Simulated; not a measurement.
# Au5ZnSe, r2SCANh: a self-consistent calculation at fixed positions

Program: an electronic-structure code (development build), plane waves with its own PAW datasets. The cell is a known structure type with other elements put in, then strained and with its atoms displaced. It was generated, and needn't be a real material.

## Input

Lengths are in Å, energies in eV and positions fractional. Keys for the starting density, mixing and convergence are left out.

```yaml
crystal:
  lattice:
    - [4.089292, 0.029571, -0.001806]
    - [0.029571, 4.101088, 0.012533]
    - [-0.003172, 0.022012, 7.293052]
  atoms:
    - { symbol: Au, position: [0.485543, 0.036691, 0.758813] }
    - { symbol: Au, position: [0.017299, 0.468872, 0.725491] }
    - { symbol: Au, position: [0.557024, 0.969458, 0.303304] }
    - { symbol: Au, position: [0.018173, 0.483691, 0.24747] }
    - { symbol: Au, position: [0.042216, 0.989127, 0.002246] }
    - { symbol: Zn, position: [0.479876, 0.441215, 0.985869] }
    - { symbol: Se, position: [0.973217, 0.039894, 0.528331] }
kpoints:
  mp_grid: { grid: [3, 3, 2], shift: [0, 0, 0] }
magnetization:
  spin_polarized: false
scf:
  occupations: { method: fermi_dirac }
hamiltonian:
  pseudopotentials: { kind: paw }
  xc: r2scanh
basis:
  ecutwfc: 500
```

## Result

The hybrid ran on the mesh above. Its free energy and density were then corrected to a 5×5×3 mesh, by adding the change that an r2SCAN run showed between the two meshes.

- Free energy: -74612.1619 eV per cell, -10658.8803 eV per atom (its zero depends on the PAW datasets)
- Valence electrons: 123
- k-points at the start of the run: 10
- Spin: not polarised

Electrons near each atom are the smooth valence density's integral over a sphere (radii in Å: Au 1.40, Zn 1.40, Se 1.40). The spheres may overlap, only waves up to 11 Å⁻¹ are summed, and the values aren't ionic charges.

| Atom | Electrons |
|---|---|
| Au 1 | 18.17 |
| Au 2 | 18.13 |
| Au 3 | 17.93 |
| Au 4 | 17.94 |
| Au 5 | 18.04 |
| Zn 6 | 11.40 |
| Se 7 | 15.48 |

Long-wave Fourier components of the smooth valence density, as its integral over the cell times exp(-iG·r), in electrons:

| h k l | d, Å | Re | Im |
|---|---|---|---|
| 0 0 1 | 7.293 | 6.77 | 4.06 |
| 0 1 0 | 4.101 | 17.4 | -10.5 |
| 1 0 0 | 4.089 | 17.7 | -2.37 |
| 0 0 2 | 3.647 | -16.6 | 2.46 |
| 0 1 1 | 3.584 | -0.77 | 1.92 |
| 1 0 -1 | 3.568 | -11.4 | -7.52 |
| 1 0 1 | 3.565 | -0.89 | -8.61 |
| 0 1 -1 | 3.565 | -15.8 | -2.16 |
| 1 1 0 | 2.917 | -16.3 | 3.51 |
| 1 -1 0 | 2.875 | -13.8 | 6.76 |
| 0 1 2 | 2.733 | 12.8 | 5.74 |
| 1 0 -2 | 2.723 | 11.6 | 14.3 |
| 1 0 2 | 2.720 | 7.70 | -18.1 |
| 0 1 -2 | 2.717 | 16.6 | -6.73 |

This state isn't known to be the ground state.
